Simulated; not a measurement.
# Re2Br2O2, PBE with spin-orbit coupling: a self-consistent calculation at fixed positions

Program: an electronic-structure code (development build), plane waves with its own PAW datasets. The cell is a known structure type with other elements put in, then strained and with its atoms displaced. It was generated, and needn't be a real material.

## Input

Lengths are in Å, energies in eV and positions fractional. Keys for the starting density, mixing and convergence are left out.

```yaml
crystal:
  lattice:
    - [3.666648, 0.042158, -0.037552]
    - [0.042158, 3.380382, -0.038775]
    - [-0.083331, -0.086045, 8.135829]
  atoms:
    - { symbol: Re, position: [0.831382, 0.709863, 0.394047], spin: 2, spin_axis: [0.50942, -0.71047, -0.48551] }
    - { symbol: Re, position: [0.198486, 0.274288, 0.649817], spin: 2, spin_axis: [0.50942, -0.71047, -0.48551] }
    - { symbol: Br, position: [0.273062, 0.24531, 0.204683] }
    - { symbol: Br, position: [0.776635, 0.809867, 0.846254] }
    - { symbol: O, position: [0.771168, 0.221088, 0.484244] }
    - { symbol: O, position: [0.263087, 0.706331, 0.503036] }
kpoints:
  mp_grid: { grid: [5, 5, 3], shift: [0.5, 0.5, 0.0] }
magnetization:
  noncollinear: true
  spin_orbit: true
scf:
  occupations: { method: fermi_dirac }
hamiltonian:
  pseudopotentials: { kind: paw_fr }
  xc: pbe
basis:
  ecutwfc: 420
```

## Result

- Free energy: -28484.4845 eV per cell, -4747.4141 eV per atom (its zero depends on the PAW datasets)
- Energy extrapolated to zero smearing: -28484.4006 eV per cell
- Valence electrons: 56
- k-points at the start of the run: 75
- Spin: spinor wavefunctions
- Total spin moment of the cell: about (0.8, -0.2, -0.4) μB

Electrons near each atom are the smooth valence density's integral over a sphere (radii in Å: Re 1.40, Br 1.40, O 0.95). The spheres may overlap, only waves up to 11 Å⁻¹ are summed, and the values aren't ionic charges. The spin moments are the program's own, under a smooth weight round each atom that overlaps its neighbours', so an atom can show some of a neighbour's spin and they needn't add up to the total.

| Atom | Electrons | Spin moment (x, y, z), μB |
|---|---|---|
| Re 1 | 14.59 | 0.06, -0.02, -0.09 |
| Re 2 | 13.67 | 0.43, -0.14, -0.18 |
| Br 3 | 6.11 | 0.01, 0.00, -0.01 |
| Br 4 | 6.05 | 0.03, -0.01, -0.01 |
| O 5 | 5.96 | 0.06, -0.02, -0.04 |
| O 6 | 5.94 | 0.07, -0.02, -0.04 |

Long-wave Fourier components of the smooth valence density, as its integral over the cell times exp(-iG·r), in electrons:

| h k l | d, Å | Re | Im |
|---|---|---|---|
| 0 0 1 | 8.133 | -24.9 | 1.30 |
| 0 0 2 | 4.066 | 4.15 | 2.61 |
| 1 0 0 | 3.665 | 8.28 | -0.82 |
| 0 1 0 | 3.379 | -2.80 | -0.56 |
| 1 0 -1 | 3.367 | -11.6 | -0.63 |
| 1 0 1 | 3.317 | 1.18 | 0.33 |
| 0 1 -1 | 3.145 | -2.63 | -1.70 |
| 0 1 1 | 3.097 | 9.60 | 0.28 |
| 1 0 -2 | 2.750 | 17.8 | 2.78 |
| 0 0 3 | 2.711 | -2.05 | -3.19 |
| 1 0 2 | 2.696 | -16.4 | 6.43 |
| 0 1 -2 | 2.627 | 14.5 | 4.60 |
| 0 1 2 | 2.572 | -15.5 | 4.82 |
| 1 1 0 | 2.514 | -8.95 | 2.70 |

This state isn't known to be the ground state.
